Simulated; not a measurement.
# Sb2P2O10, r2SCAN: a self-consistent calculation at fixed positions

Program: an electronic-structure code (development build), plane waves with its own PAW datasets. The cell matches entry 1530584 of the Crystallography Open Database, at 0.973 times its volume per atom.

## Input

Lengths are in Å, energies in eV and positions fractional. Keys for the starting density, mixing and convergence are left out.

```yaml
crystal:
  lattice:
    - [3.364594, 3.979942, 0.0]
    - [3.364594, -3.979942, 0.0]
    - [3.049697, 0.0, -6.280589]
  atoms:
    - { symbol: Sb, position: [0.0, 0.0, 0.0] }
    - { symbol: Sb, position: [0.0, 0.0, 0.5] }
    - { symbol: P, position: [0.3348, 0.6652, 0.75] }
    - { symbol: P, position: [0.6652, 0.3348, 0.25] }
    - { symbol: O, position: [0.8635, 0.3133, 0.3746] }
    - { symbol: O, position: [0.6867, 0.1365, 0.1254] }
    - { symbol: O, position: [0.1365, 0.6867, 0.6254] }
    - { symbol: O, position: [0.3133, 0.8635, 0.8746] }
    - { symbol: O, position: [0.6288, 0.7408, 0.5988] }
    - { symbol: O, position: [0.2592, 0.3712, 0.9012] }
    - { symbol: O, position: [0.3712, 0.2592, 0.4012] }
    - { symbol: O, position: [0.7408, 0.6288, 0.0988] }
    - { symbol: O, position: [0.9105, 0.0895, 0.75] }
    - { symbol: O, position: [0.0895, 0.9105, 0.25] }
kpoints:
  mp_grid: { grid: [4, 4, 3], shift: [0.0, 0.0, 0.5] }
magnetization:
  spin_polarized: false
scf:
  occupations: { method: fermi_dirac }
  lower_state_search: "off"
hamiltonian:
  pseudopotentials: { kind: paw }
  xc: r2scan
basis:
  ecutwfc: 500
```

## Result

- Free energy: -20203.3836 eV per cell, -1443.0988 eV per atom (its zero depends on the PAW datasets)
- Energy extrapolated to zero smearing: -20203.3836 eV per cell
- Valence electrons: 100
- k-points at the start of the run: 17
- Spin: not polarised

Electrons near each atom are the smooth valence density's integral over a sphere (radii in Å: Sb 1.40, P 1.39, O 0.95). The spheres may overlap, only waves up to 11 Å⁻¹ are summed, and the values aren't ionic charges.

| Atom | Electrons |
|---|---|
| Sb 1 | 14.12 |
| Sb 2 | 14.12 |
| P 3 | 10.18 |
| P 4 | 10.18 |
| O 5 | 6.01 |
| O 6 | 6.01 |
| O 7 | 6.01 |
| O 8 | 6.01 |
| O 9 | 6.03 |
| O 10 | 6.03 |
| O 11 | 6.03 |
| O 12 | 6.03 |
| O 13 | 5.89 |
| O 14 | 5.89 |

Long-wave Fourier components of the smooth valence density, as its integral over the cell times exp(-iG·r), in electrons:

| h k l | d, Å | Re | Im |
|---|---|---|---|
| 0 1 0 | 4.818 | 23.8 | 0.00 |
| 1 0 0 | 4.818 | 23.8 | 0.00 |
| 0 1 1 | 4.691 | -11.2 | 0.00 |
| 1 0 1 | 4.691 | 11.2 | 0.00 |
| 1 -1 0 | 3.980 | 18.9 | 0.00 |
| 1 -1 1 | 3.362 | -14.9 | 0.00 |
| 1 -1 -1 | 3.362 | 14.9 | 0.00 |
| 0 1 -1 | 3.308 | 12.9 | 0.00 |
| 1 0 -1 | 3.308 | -12.9 | 0.00 |
| 0 1 2 | 3.186 | 26.2 | 0.00 |
| 1 0 2 | 3.186 | 26.2 | 0.00 |
| 0 0 2 | 3.140 | 11.0 | 0.00 |
| 1 1 0 | 3.027 | 25.2 | 0.00 |
| 1 1 2 | 2.903 | 4.77 | 0.00 |

This state isn't known to be the ground state.
